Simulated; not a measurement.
# Ni2F4, B3LYP: a self-consistent calculation at fixed positions

Program: an electronic-structure code (development build), plane waves with its own PAW datasets. The cell is strained, with displaced atoms. It was generated, and needn't be a real material.

## Input

Lengths are in Å, energies in eV and positions fractional. Keys for the starting density, mixing and convergence are left out.

```yaml
crystal:
  lattice:
    - [4.776589, -7.0e-05, 0.035909]
    - [-7.0e-05, 4.768007, 0.014243]
    - [0.023815, 0.009446, 3.15137]
  atoms:
    - { symbol: Ni, position: [0.980133, 0.967759, 0.993373], spin: 2.0 }
    - { symbol: Ni, position: [0.510972, 0.48167, 0.498699], spin: -2.0 }
    - { symbol: F, position: [0.309307, 0.308172, 0.049488] }
    - { symbol: F, position: [0.217753, 0.788599, 0.495086] }
    - { symbol: F, position: [0.732076, 0.728093, 0.995958] }
    - { symbol: F, position: [0.801536, 0.20224, 0.480801] }
kpoints:
  mp_grid: { grid: [2, 2, 3], shift: [0, 0, 0] }
magnetization:
  spin_polarized: true
scf:
  occupations: { method: fermi_dirac, width: 0.0456 }
hamiltonian:
  pseudopotentials: { kind: paw }
  xc: b3lyp
basis:
  ecutwfc: 420
```

## Result

The hybrid ran on the mesh above. Its free energy and density were then corrected to a 4×4×6 mesh, by adding the change that a BLYP run showed between the two meshes.

- Free energy: -14936.5356 eV per cell, -2489.4226 eV per atom (its zero depends on the PAW datasets)
- Valence electrons: 64
- k-points at the start of the run: 8
- Spin: collinear
- Total spin moment of the cell: about 0.0 μB

Electrons near each atom are the smooth valence density's integral over a sphere (radii in Å: Ni 1.38, F 0.96). The spheres may overlap, only waves up to 11 Å⁻¹ are summed, and the values aren't ionic charges. The spin moments are the program's own, from other spheres that don't overlap.

| Atom | Electrons | Spin moment, μB |
|---|---|---|
| Ni 1 | 17.99 | 1.59 |
| Ni 2 | 17.38 | -1.71 |
| F 3 | 6.75 | -0.06 |
| F 4 | 6.75 | 0.04 |
| F 5 | 6.88 | 0.00 |
| F 6 | 6.77 | 0.03 |

Long-wave Fourier components of the smooth valence density, as its integral over the cell times exp(-iG·r), in electrons:

| h k l | d, Å | Re | Im |
|---|---|---|---|
| 1 0 0 | 4.776 | 0.20 | 3.17 |
| 0 1 0 | 4.768 | 0.06 | 1.80 |
| 1 -1 0 | 3.374 | 29.4 | -2.95 |
| 1 1 0 | 3.374 | 28.9 | 7.30 |
| 0 0 1 | 3.151 | -0.24 | -2.00 |
| 1 0 1 | 2.649 | 18.9 | 2.41 |
| 0 1 1 | 2.636 | 17.5 | 5.34 |
| 0 1 -1 | 2.622 | 21.8 | 3.45 |
| 1 0 -1 | 2.612 | 21.2 | 0.49 |
| 2 0 0 | 2.388 | 7.13 | 4.48 |
| 0 2 0 | 2.384 | 6.37 | 8.84 |
| 1 1 1 | 2.320 | -16.8 | 5.97 |
| 1 -1 1 | 2.311 | 17.3 | 0.07 |
| 1 -1 -1 | 2.296 | 16.7 | 0.72 |

This state isn't known to be the ground state.
